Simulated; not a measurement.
# Tb2N2Na2H6, PBE: a self-consistent calculation at fixed positions

Program: an electronic-structure code (development build), plane waves with its own PAW datasets. The cell is a known structure type with other elements put in, then strained and with its atoms displaced. It was generated, and needn't be a real material.

## Input

Lengths are in Å, energies in eV and positions fractional. Keys for the starting density, mixing and convergence are left out.

```yaml
crystal:
  lattice:
    - [3.025276, 5.003427, 0.059908]
    - [-2.859025, 4.907442, 0.099441]
    - [-0.039619, 0.092198, 5.607617]
  atoms:
    - { symbol: Tb, position: [0.705165, 0.655999, 0.239882] }
    - { symbol: Tb, position: [0.358451, 0.298156, 0.760244] }
    - { symbol: "N", position: [0.318696, 0.322045, 0.255997] }
    - { symbol: "N", position: [0.678077, 0.652895, 0.751752] }
    - { symbol: Na, position: [0.004563, 0.008699, 0.980082] }
    - { symbol: Na, position: [0.988888, 0.000755, 0.512428] }
    - { symbol: H, position: [0.181282, 0.157329, 0.267356] }
    - { symbol: H, position: [0.873817, 0.276506, 0.733466] }
    - { symbol: H, position: [0.684502, 0.234801, 0.213577] }
    - { symbol: H, position: [0.856098, 0.861344, 0.717141] }
    - { symbol: H, position: [0.129861, 0.716199, 0.21577] }
    - { symbol: H, position: [0.280842, 0.835267, 0.746518] }
kpoints:
  mp_grid: { grid: [4, 4, 3], shift: [0.0, 0.5, 0.0] }
magnetization:
  spin_polarized: false
scf:
  occupations: { method: fermi_dirac }
  lower_state_search: "off"
hamiltonian:
  pseudopotentials: { kind: paw }
  xc: pbe
basis:
  ecutwfc: 420
```

## Result

- Free energy: -23706.8973 eV per cell, -1975.5748 eV per atom (its zero depends on the PAW datasets)
- Energy extrapolated to zero smearing: -23705.9955 eV per cell
- Valence electrons: 72
- k-points at the start of the run: 24
- Spin: not polarised

Electrons near each atom are the smooth valence density's integral over a sphere (radii in Å: Tb 1.40, N 1.02, Na 1.40, H 0.66). The spheres may overlap, only waves up to 11 Å⁻¹ are summed, and the values aren't ionic charges.

| Atom | Electrons |
|---|---|
| Tb 1 | 16.68 |
| Tb 2 | 16.67 |
| N 3 | 4.41 |
| N 4 | 4.33 |
| Na 5 | 8.66 |
| Na 6 | 8.68 |
| H 7 | 0.58 |
| H 8 | 0.59 |
| H 9 | 0.59 |
| H 10 | 0.59 |
| H 11 | 0.59 |
| H 12 | 0.59 |

Long-wave Fourier components of the smooth valence density, as its integral over the cell times exp(-iG·r), in electrons:

| h k l | d, Å | Re | Im |
|---|---|---|---|
| 0 0 1 | 5.605 | 1.90 | 1.68 |
| 1 0 0 | 5.133 | -0.40 | 3.01 |
| 0 1 0 | 4.984 | -0.62 | -2.85 |
| 1 1 0 | 4.951 | -5.66 | 0.47 |
| 1 0 1 | 3.793 | 14.5 | -3.43 |
| 0 1 1 | 3.779 | 15.2 | 4.66 |
| 1 0 -1 | 3.777 | -16.2 | 2.59 |
| 1 1 1 | 3.773 | -14.7 | 2.48 |
| 0 1 -1 | 3.672 | -16.8 | -5.20 |
| 1 1 -1 | 3.652 | 13.1 | -4.26 |
| 1 -1 0 | 2.941 | 40.3 | -8.13 |
| 2 1 0 | 2.921 | 40.7 | -4.45 |
| 1 2 0 | 2.838 | 39.9 | 2.44 |
| 0 0 2 | 2.803 | -19.3 | -0.02 |

This state isn't known to be the ground state.
